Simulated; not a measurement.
# Se4Nd2, PBE +U: a self-consistent calculation at fixed positions

Program: an electronic-structure code (development build), plane waves with its own PAW datasets. The cell is a known structure type with other elements put in, at an estimated volume. It was generated, and needn't be a real material.

## Input

Lengths are in Å, energies in eV and positions fractional. Keys for the starting density, mixing and convergence are left out.

```yaml
crystal:
  lattice:
    - [4.19526014, 0.0, 0.0]
    - [0.0, 4.19526014, 0.0]
    - [0.0, 0.0, 8.37696161]
  atoms:
    - { symbol: Se, position: [0.0, 0.0, 0.0] }
    - { symbol: Se, position: [0.5, 0.5, 0.0] }
    - { symbol: Nd, position: [0.0, 0.5, 0.273] }
    - { symbol: Nd, position: [0.5, 0.0, 0.727] }
    - { symbol: Se, position: [0.0, 0.5, 0.636] }
    - { symbol: Se, position: [0.5, 0.0, 0.364] }
kpoints:
  mp_grid: { grid: [4, 4, 2], shift: [0.5, 0.5, 0.0] }
magnetization:
  spin_polarized: true
scf:
  occupations: { method: cold, width: 0.1222 }
hamiltonian:
  pseudopotentials: { kind: paw }
  xc: pbe
  hubbard:
    projectors: all-electron-ortho-atomic
    sites: [{ species: Nd, l: f, u_eff: 5.48 }]
basis:
  ecutwfc: 420
```

## Result

- Free energy: -36546.4660 eV per cell, -6091.0777 eV per atom (its zero depends on the PAW datasets)
- Energy extrapolated to zero smearing: -36546.4634 eV per cell
- Valence electrons: 92
- k-points at the start of the run: 16 (the crystal's symmetry wasn't imposed)
- Spin: collinear
- Total spin moment of the cell: about 6.1 μB

Electrons near each atom are the smooth valence density's integral over a sphere (radii in Å: Se 1.40, Nd 1.40). The spheres may overlap, only waves up to 11 Å⁻¹ are summed, and the values aren't ionic charges. The spin moments are the program's own, from other spheres that don't overlap.

| Atom | Electrons | Spin moment, μB |
|---|---|---|
| Se 1 | 14.92 | 0.02 |
| Se 2 | 14.92 | 0.02 |
| Nd 3 | 11.40 | 3.02 |
| Nd 4 | 11.40 | 3.02 |
| Se 5 | 15.08 | -0.04 |
| Se 6 | 15.08 | -0.04 |

Long-wave Fourier components of the smooth valence density, as its integral over the cell times exp(-iG·r), in electrons:

| h k l | d, Å | Re | Im |
|---|---|---|---|
| 0 0 1 | 8.377 | 6.74 | 0.00 |
| 0 0 2 | 4.189 | 4.98 | 0.00 |
| 0 1 1 | 3.751 | 0.00 | -2.49 |
| 0 1 -1 | 3.751 | 0.00 | 2.49 |
| 1 0 1 | 3.751 | 0.00 | 2.49 |
| 1 0 -1 | 3.751 | 0.00 | -2.49 |
| 1 1 0 | 2.966 | -12.9 | 0.00 |
| 1 -1 0 | 2.966 | -12.9 | 0.00 |
| 0 1 2 | 2.964 | 0.00 | 17.9 |
| 0 1 -2 | 2.964 | 0.00 | -17.9 |
| 1 0 2 | 2.964 | 0.00 | -17.9 |
| 1 0 -2 | 2.964 | 0.00 | 17.9 |
| 1 1 1 | 2.796 | 36.1 | 0.00 |
| 1 1 -1 | 2.796 | 36.1 | 0.00 |

This state isn't known to be the ground state. An open f shell has many self-consistent states, and a run often ends in a higher one.
